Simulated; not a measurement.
# Fe4Y2, r2SCAN: a self-consistent calculation at fixed positions

Program: an electronic-structure code (development build), plane waves with its own PAW datasets. The cell is a known structure type with other elements put in, at an estimated volume. It was generated, and needn't be a real material.

## Input

Lengths are in Å, energies in eV and positions fractional. Keys for the starting density, mixing and convergence are left out.

```yaml
crystal:
  lattice:
    - [0.0, 3.780426, 3.780426]
    - [3.780426, 0.0, 3.780426]
    - [3.780426, 3.780426, 0.0]
  atoms:
    - { symbol: Fe, position: [0.625, 0.625, 0.625] }
    - { symbol: Fe, position: [0.125, 0.625, 0.625] }
    - { symbol: Fe, position: [0.625, 0.625, 0.125] }
    - { symbol: Fe, position: [0.625, 0.125, 0.625] }
    - { symbol: "Y", position: [0.0, 0.0, 0.0] }
    - { symbol: "Y", position: [0.25, 0.25, 0.25] }
kpoints:
  mp_grid: { grid: [4, 4, 4], shift: [0.0, 0.0, 0.0] }
magnetization:
  spin_polarized: false
scf:
  occupations: { method: gaussian, width: 0.0441 }
  lower_state_search: "off"
hamiltonian:
  pseudopotentials: { kind: paw }
  xc: r2scan
basis:
  ecutwfc: 500
```

## Result

- Free energy: -25658.4543 eV per cell, -4276.4091 eV per atom (its zero depends on the PAW datasets)
- Energy extrapolated to zero smearing: -25658.4437 eV per cell
- Valence electrons: 86
- k-points at the start of the run: 8
- Spin: not polarised

Electrons near each atom are the smooth valence density's integral over a sphere (radii in Å: Fe 1.40, Y 1.40). The spheres may overlap, only waves up to 11 Å⁻¹ are summed, and the values aren't ionic charges.

| Atom | Electrons |
|---|---|
| Fe 1 | 15.52 |
| Fe 2 | 15.52 |
| Fe 3 | 15.52 |
| Fe 4 | 15.52 |
| Y 5 | 8.92 |
| Y 6 | 8.92 |

Long-wave Fourier components of the smooth valence density, as its integral over the cell times exp(-iG·r), in electrons:

| h k l | d, Å | Re | Im |
|---|---|---|---|
| 1 1 1 | 4.365 | -11.7 | -11.7 |
| 0 0 1 | 4.365 | -11.7 | 11.7 |
| 0 1 0 | 4.365 | -11.7 | 11.7 |
| 1 0 0 | 4.365 | -11.7 | 11.7 |
| 1 1 2 | 2.673 | 8.97 | 0.00 |
| 1 -1 0 | 2.673 | 8.97 | 0.00 |
| 0 1 -1 | 2.673 | 8.97 | 0.00 |
| 1 0 -1 | 2.673 | 8.97 | 0.00 |
| 1 2 1 | 2.673 | 8.97 | 0.00 |
| 2 1 1 | 2.673 | 8.97 | 0.00 |
| 0 2 1 | 2.280 | 16.9 | 16.9 |
| 1 2 2 | 2.280 | 16.9 | -16.9 |
| 1 -1 1 | 2.280 | 16.9 | -16.9 |
| 1 -1 -1 | 2.280 | 16.9 | 16.9 |

This state isn't known to be the ground state.
